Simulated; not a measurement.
# S4As4Nd4, PBE: a self-consistent calculation at fixed positions

Program: an electronic-structure code (development build), plane waves with its own PAW datasets. The cell is a known structure type with other elements put in, then strained and with its atoms displaced. It was generated, and needn't be a real material.

## Input

Lengths are in Å, energies in eV and positions fractional. Keys for the starting density, mixing and convergence are left out.

```yaml
crystal:
  lattice:
    - [3.951536, -0.005149, 0.052989]
    - [-0.005149, 4.000491, 0.029374]
    - [0.231672, 0.128413, 17.142706]
  atoms:
    - { symbol: S, position: [0.234208, 0.73195, 0.186326] }
    - { symbol: S, position: [0.229461, 0.726401, 0.675353] }
    - { symbol: S, position: [0.725713, 0.256471, 0.820237] }
    - { symbol: S, position: [0.750831, 0.249906, 0.320172] }
    - { symbol: As, position: [0.207661, 0.269592, 0.011362] }
    - { symbol: As, position: [0.284116, 0.233072, 0.513775] }
    - { symbol: As, position: [0.728014, 0.736764, 0.011614] }
    - { symbol: As, position: [0.716006, 0.777214, 0.50562] }
    - { symbol: Nd, position: [0.270093, 0.789143, 0.358907] }
    - { symbol: Nd, position: [0.251469, 0.745356, 0.851125] }
    - { symbol: Nd, position: [0.67877, 0.254441, 0.637646] }
    - { symbol: Nd, position: [0.763173, 0.229787, 0.142917] }
kpoints:
  mp_grid: { grid: [5, 5, 1], shift: [0.0, 0.5, 0.5] }
magnetization:
  spin_polarized: false
scf:
  occupations: { method: fermi_dirac, width: 0.0715 }
  lower_state_search: "off"
hamiltonian:
  pseudopotentials: { kind: paw }
  xc: pbe
basis:
  ecutwfc: 420
```

## Result

- Free energy: -52367.5968 eV per cell, -4363.9664 eV per atom (its zero depends on the PAW datasets)
- Energy extrapolated to zero smearing: -52366.8744 eV per cell
- Valence electrons: 140
- k-points at the start of the run: 13
- Spin: not polarised

Electrons near each atom are the smooth valence density's integral over a sphere (radii in Å: S 1.32, As 1.40, Nd 1.40). The spheres may overlap, only waves up to 11 Å⁻¹ are summed, and the values aren't ionic charges.

| Atom | Electrons |
|---|---|
| S 1 | 5.34 |
| S 2 | 5.37 |
| S 3 | 5.36 |
| S 4 | 5.36 |
| As 5 | 13.97 |
| As 6 | 14.10 |
| As 7 | 13.95 |
| As 8 | 14.04 |
| Nd 9 | 11.48 |
| Nd 10 | 11.46 |
| Nd 11 | 11.63 |
| Nd 12 | 11.55 |

Long-wave Fourier components of the smooth valence density, as its integral over the cell times exp(-iG·r), in electrons:

| h k l | d, Å | Re | Im |
|---|---|---|---|
| 0 0 1 | 17.137 | -1.25 | -0.39 |
| 0 0 2 | 8.568 | 31.2 | -7.78 |
| 0 0 3 | 5.712 | -0.99 | -0.42 |
| 0 0 4 | 4.284 | 10.1 | -14.7 |
| 0 1 0 | 4.000 | 2.42 | -0.42 |
| 1 0 0 | 3.950 | -7.46 | -0.41 |
| 0 1 1 | 3.908 | -6.05 | -2.81 |
| 0 1 -1 | 3.883 | -6.39 | 2.76 |
| 1 0 1 | 3.872 | 11.2 | -2.42 |
| 1 0 -1 | 3.827 | 7.86 | 4.52 |
| 0 1 2 | 3.646 | -20.5 | 0.62 |
| 1 0 2 | 3.625 | 15.8 | 2.67 |
| 0 1 -2 | 3.604 | 22.3 | -2.42 |
| 1 0 -2 | 3.551 | -21.2 | 0.48 |

This state isn't known to be the ground state.
